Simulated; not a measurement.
# Si6Ga2, LDA: a self-consistent calculation at fixed positions

Program: an electronic-structure code (development build), plane waves with its own PAW datasets. The cell is a known structure type with other elements put in, at an estimated volume. It was generated, and needn't be a real material.

## Input

Lengths are in Å, energies in eV and positions fractional. Keys for the starting density, mixing and convergence are left out.

```yaml
crystal:
  lattice:
    - [4.919475, 0.0, 0.0]
    - [0.0, 4.919475, 0.0]
    - [0.0, 0.0, 4.919475]
  atoms:
    - { symbol: Si, position: [0.25, 0.0, 0.5] }
    - { symbol: Si, position: [0.5, 0.75, 0.0] }
    - { symbol: Si, position: [0.75, 0.0, 0.5] }
    - { symbol: Si, position: [0.5, 0.25, 0.0] }
    - { symbol: Si, position: [0.0, 0.5, 0.75] }
    - { symbol: Si, position: [0.0, 0.5, 0.25] }
    - { symbol: Ga, position: [0.0, 0.0, 0.0] }
    - { symbol: Ga, position: [0.5, 0.5, 0.5] }
kpoints:
  mp_grid: { grid: [4, 4, 4], shift: [0.5, 0.5, 0.5] }
magnetization:
  spin_polarized: false
scf:
  occupations: { method: fermi_dirac }
  lower_state_search: "off"
hamiltonian:
  pseudopotentials: { kind: paw }
  xc: lda
basis:
  ecutwfc: 420
```

## Result

- Free energy: -11062.2548 eV per cell, -1382.7818 eV per atom (its zero depends on the PAW datasets)
- Energy extrapolated to zero smearing: -11062.1946 eV per cell
- Valence electrons: 50
- k-points at the start of the run: 4
- Spin: not polarised

Electrons near each atom are the smooth valence density's integral over a sphere (radii in Å: Si 1.40, Ga 1.40). The spheres may overlap, only waves up to 11 Å⁻¹ are summed, and the values aren't ionic charges.

| Atom | Electrons |
|---|---|
| Si 1 | 3.32 |
| Si 2 | 3.32 |
| Si 3 | 3.32 |
| Si 4 | 3.32 |
| Si 5 | 3.32 |
| Si 6 | 3.32 |
| Ga 7 | 12.36 |
| Ga 8 | 12.36 |

Long-wave Fourier components of the smooth valence density, as its integral over the cell times exp(-iG·r), in electrons:

| h k l | d, Å | Re | Im |
|---|---|---|---|
| 0 1 1 | 3.479 | 16.6 | 0.00 |
| 0 1 -1 | 3.479 | 16.6 | 0.00 |
| 1 0 1 | 3.479 | 16.6 | 0.00 |
| 1 0 -1 | 3.479 | 16.6 | 0.00 |
| 1 1 0 | 3.479 | 16.6 | 0.00 |
| 1 -1 0 | 3.479 | 16.6 | 0.00 |
| 0 0 2 | 2.460 | 17.2 | 0.00 |
| 0 2 0 | 2.460 | 17.2 | 0.00 |
| 2 0 0 | 2.460 | 17.2 | 0.00 |
| 0 1 2 | 2.200 | 0.77 | 0.00 |
| 0 1 -2 | 2.200 | 0.77 | 0.00 |
| 0 2 1 | 2.200 | -0.77 | 0.00 |
| 0 2 -1 | 2.200 | -0.77 | 0.00 |
| 1 0 2 | 2.200 | -0.77 | 0.00 |

This state isn't known to be the ground state.
